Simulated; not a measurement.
# CdCl2Ca2OB, a composed functional: a self-consistent calculation at fixed positions

Program: an electronic-structure code (development build), plane waves with its own PAW datasets. The cell is a crystal's, with a point defect. It was generated, and needn't be a real material.

## Input

Lengths are in Å, energies in eV and positions fractional. Keys for the starting density, mixing and convergence are left out.

```yaml
crystal:
  lattice:
    - [-0.021494, 4.033886, 0.008615]
    - [4.115996, -0.021494, -0.038314]
    - [2.1217, 1.989456, -7.822206]
  atoms:
    - { symbol: Cd, position: [0.520432, 0.55128, 0.986336] }
    - { symbol: Cl, position: [0.278375, 0.259471, 0.379845] }
    - { symbol: Cl, position: [0.711333, 0.702699, 0.643808] }
    - { symbol: Ca, position: [0.129497, 0.04417, 0.807172] }
    - { symbol: Ca, position: [0.833358, 0.930184, 0.166024] }
    - { symbol: O, position: [0.444908, 0.971693, 0.997252] }
    - { symbol: B, position: [0.973449, 0.422244, 0.025417] }
kpoints:
  mp_grid: { grid: [5, 5, 3], shift: [0.5, 0.0, 0.0] }
magnetization:
  spin_polarized: false
scf:
  occupations: { method: fermi_dirac }
  lower_state_search: "off"
hamiltonian:
  pseudopotentials: { kind: paw }
  xc:
    exchange: { pbe: { weight: 1.0, kappa: 0.816, mu: 0.1491 } }
    correlation: pbesol
basis:
  ecutwfc: 420
```

## Result

- Free energy: -14659.5354 eV per cell, -2094.2193 eV per atom (its zero depends on the PAW datasets)
- Energy extrapolated to zero smearing: -14659.4747 eV per cell
- Valence electrons: 63
- k-points at the start of the run: 38
- Spin: not polarised

Electrons near each atom are the smooth valence density's integral over a sphere (radii in Å: Cd 1.40, Cl 1.28, Ca 1.40, O 0.95, B 1.15). The spheres may overlap, only waves up to 11 Å⁻¹ are summed, and the values aren't ionic charges.

| Atom | Electrons |
|---|---|
| Cd 1 | 19.77 |
| Cl 2 | 6.15 |
| Cl 3 | 6.19 |
| Ca 4 | 8.59 |
| Ca 5 | 8.81 |
| O 6 | 5.79 |
| B 7 | 3.01 |

Long-wave Fourier components of the smooth valence density, as its integral over the cell times exp(-iG·r), in electrons:

| h k l | d, Å | Re | Im |
|---|---|---|---|
| 0 0 1 | 7.806 | 26.0 | 2.47 |
| 0 1 1 | 3.998 | -8.25 | 5.35 |
| 0 1 0 | 3.961 | -0.50 | 5.64 |
| 1 0 0 | 3.909 | -12.1 | 1.49 |
| 0 0 2 | 3.903 | 13.2 | 0.93 |
| 1 0 1 | 3.901 | -10.6 | 1.82 |
| 0 1 2 | 3.258 | -6.71 | 1.55 |
| 0 1 -1 | 3.199 | -1.95 | 6.53 |
| 1 0 -1 | 3.195 | -15.4 | 2.56 |
| 1 0 2 | 3.182 | -6.15 | -2.65 |
| 1 -1 0 | 2.896 | 23.0 | 1.92 |
| 1 1 1 | 2.866 | 23.3 | -4.12 |
| 1 -1 -1 | 2.729 | 1.93 | 0.98 |
| 1 -1 1 | 2.701 | 11.4 | 4.88 |

This state isn't known to be the ground state.
